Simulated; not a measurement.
# BrBi2O4YI, a composed functional: a self-consistent calculation at fixed positions

Program: an electronic-structure code (development build), plane waves with its own PAW datasets. The cell is a crystal's, with a point defect. It was generated, and needn't be a real material.

## Input

Lengths are in Å, energies in eV and positions fractional. Keys for the starting density, mixing and convergence are left out.

```yaml
crystal:
  lattice:
    - [4.105457, -0.006572, -0.029237]
    - [-0.006572, 4.052584, 0.041244]
    - [-0.069353, 0.097836, 9.94509]
  atoms:
    - { symbol: Br, position: [0.945696, 0.95665, 0.517959] }
    - { symbol: Bi, position: [0.503329, 0.502169, 0.732569] }
    - { symbol: Bi, position: [0.509001, 0.503888, 0.279385] }
    - { symbol: O, position: [0.492652, 0.990611, 0.858523] }
    - { symbol: O, position: [0.031358, 0.52418, 0.847305] }
    - { symbol: O, position: [0.504442, 0.036124, 0.129072] }
    - { symbol: O, position: [0.987673, 0.513104, 0.134462] }
    - { symbol: "Y", position: [0.027596, 0.02373, 0.026864] }
    - { symbol: I, position: [0.985128, 0.964929, 0.292133] }
kpoints:
  mp_grid: { grid: [5, 5, 2], shift: [0.0, 0.0, 0.5] }
magnetization:
  spin_polarized: false
scf:
  occupations: { method: fermi_dirac }
  lower_state_search: "off"
hamiltonian:
  pseudopotentials: { kind: paw }
  xc: { exchange: { rpbe: 0.22, slater: 0.78 }, correlation: vwn5 }
total_charge: 1
basis:
  ecutwfc: 420
```

## Result

- Free energy: -40517.4689 eV per cell, -4501.9410 eV per atom (its zero depends on the PAW datasets)
- Energy extrapolated to zero smearing: -40517.4199 eV per cell
- Valence electrons: 88
- k-points at the start of the run: 25
- Spin: not polarised

Electrons near each atom are the smooth valence density's integral over a sphere (radii in Å: Br 1.40, Bi 1.40, O 0.95, Y 1.40, I 1.40). The spheres may overlap, only waves up to 11 Å⁻¹ are summed, and the values aren't ionic charges.

| Atom | Electrons |
|---|---|
| Br 1 | 6.26 |
| Bi 2 | 12.54 |
| Bi 3 | 12.75 |
| O 4 | 5.46 |
| O 5 | 5.48 |
| O 6 | 5.62 |
| O 7 | 5.63 |
| Y 8 | 8.93 |
| I 9 | 15.51 |

Long-wave Fourier components of the smooth valence density, as its integral over the cell times exp(-iG·r), in electrons:

| h k l | d, Å | Re | Im |
|---|---|---|---|
| 0 0 1 | 9.943 | 10.4 | -15.4 |
| 0 0 2 | 4.971 | -25.0 | 4.40 |
| 1 0 0 | 4.105 | 2.94 | 1.47 |
| 0 1 0 | 4.052 | 2.81 | 3.55 |
| 1 0 -1 | 3.813 | -0.48 | 8.96 |
| 0 1 1 | 3.779 | 3.80 | -14.6 |
| 1 0 1 | 3.776 | 4.44 | -15.3 |
| 0 1 -1 | 3.726 | 1.86 | 9.21 |
| 0 0 3 | 3.314 | 0.76 | 2.75 |
| 1 0 -2 | 3.188 | 13.1 | -2.52 |
| 0 1 2 | 3.172 | 13.0 | -0.64 |
| 1 0 2 | 3.144 | 14.5 | 0.48 |
| 0 1 -2 | 3.111 | 18.5 | -4.39 |
| 1 -1 0 | 2.888 | 14.9 | -2.83 |

This state isn't known to be the ground state.
